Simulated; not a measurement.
# Ba4Si2Ga2N2, a composed functional: a self-consistent calculation at fixed positions

Program: an electronic-structure code (development build), plane waves with its own PAW datasets. The cell is a known structure type with other elements put in, at an estimated volume, with no exact symmetry. It was generated, and needn't be a real material.

## Input

Lengths are in Å, energies in eV and positions fractional. Keys for the starting density, mixing and convergence are left out.

```yaml
crystal:
  lattice:
    - [7.16759013, 0.0660662, 0.02675583]
    - [0.03836881, 4.22740229, 0.02404428]
    - [-2.94598978, 0.02288146, 8.93298566]
  atoms:
    - { symbol: Ba, position: [0.798646, 0.259344, 0.033723] }
    - { symbol: Ba, position: [0.199621, 0.743415, 0.971982] }
    - { symbol: Ba, position: [0.822019, 0.253237, 0.611117] }
    - { symbol: Ba, position: [0.185737, 0.742941, 0.384618] }
    - { symbol: Si, position: [0.325903, 0.251542, 0.692546] }
    - { symbol: Si, position: [0.663706, 0.758333, 0.293106] }
    - { symbol: Ga, position: [0.457519, 0.236349, 0.246377] }
    - { symbol: Ga, position: [0.536907, 0.745031, 0.748994] }
    - { symbol: "N", position: [0.185713, 0.256561, 0.176123] }
    - { symbol: "N", position: [0.812274, 0.76132, 0.821936] }
kpoints:
  mp_grid: { grid: [3, 4, 2], shift: [0.5, 0.0, 0.5] }
magnetization:
  spin_polarized: false
scf:
  occupations: { method: fermi_dirac, width: 0.0294 }
  lower_state_search: "off"
hamiltonian:
  pseudopotentials: { kind: paw }
  xc: { exchange: { slater: 0.25, b88: 0.75 }, correlation: pbe }
basis:
  ecutwfc: 420
```

## Result

- Free energy: -33182.0061 eV per cell, -3318.2006 eV per atom (its zero depends on the PAW datasets)
- Energy extrapolated to zero smearing: -33182.0055 eV per cell
- Valence electrons: 84
- k-points at the start of the run: 12
- Spin: not polarised

Electrons near each atom are the smooth valence density's integral over a sphere (radii in Å: Ba 1.40, Si 1.40, Ga 1.40, N 1.02). The spheres may overlap, only waves up to 11 Å⁻¹ are summed, and the values aren't ionic charges.

| Atom | Electrons |
|---|---|
| Ba 1 | 7.39 |
| Ba 2 | 7.38 |
| Ba 3 | 7.36 |
| Ba 4 | 7.37 |
| Si 5 | 3.12 |
| Si 6 | 3.14 |
| Ga 7 | 12.43 |
| Ga 8 | 12.34 |
| N 9 | 4.75 |
| N 10 | 4.71 |

Long-wave Fourier components of the smooth valence density, as its integral over the cell times exp(-iG·r), in electrons:

| h k l | d, Å | Re | Im |
|---|---|---|---|
| 0 0 1 | 8.944 | 6.20 | -0.55 |
| 1 0 0 | 6.814 | -11.4 | -0.62 |
| 1 0 -1 | 6.472 | 16.9 | -0.04 |
| 1 0 1 | 4.756 | -11.6 | 0.20 |
| 0 0 2 | 4.472 | -18.2 | -1.38 |
| 1 0 -2 | 4.419 | 18.9 | -0.07 |
| 0 1 0 | 4.227 | -0.12 | 0.03 |
| 0 1 1 | 3.838 | -19.6 | -0.84 |
| 0 1 -1 | 3.805 | 19.2 | 0.75 |
| 1 1 0 | 3.626 | 1.09 | -0.16 |
| 2 0 -1 | 3.573 | -2.51 | -0.89 |
| 1 -1 0 | 3.559 | -2.49 | 0.67 |
| 1 1 -1 | 3.558 | -16.7 | -0.91 |
| 1 -1 -1 | 3.520 | 16.8 | -1.77 |

This state isn't known to be the ground state.
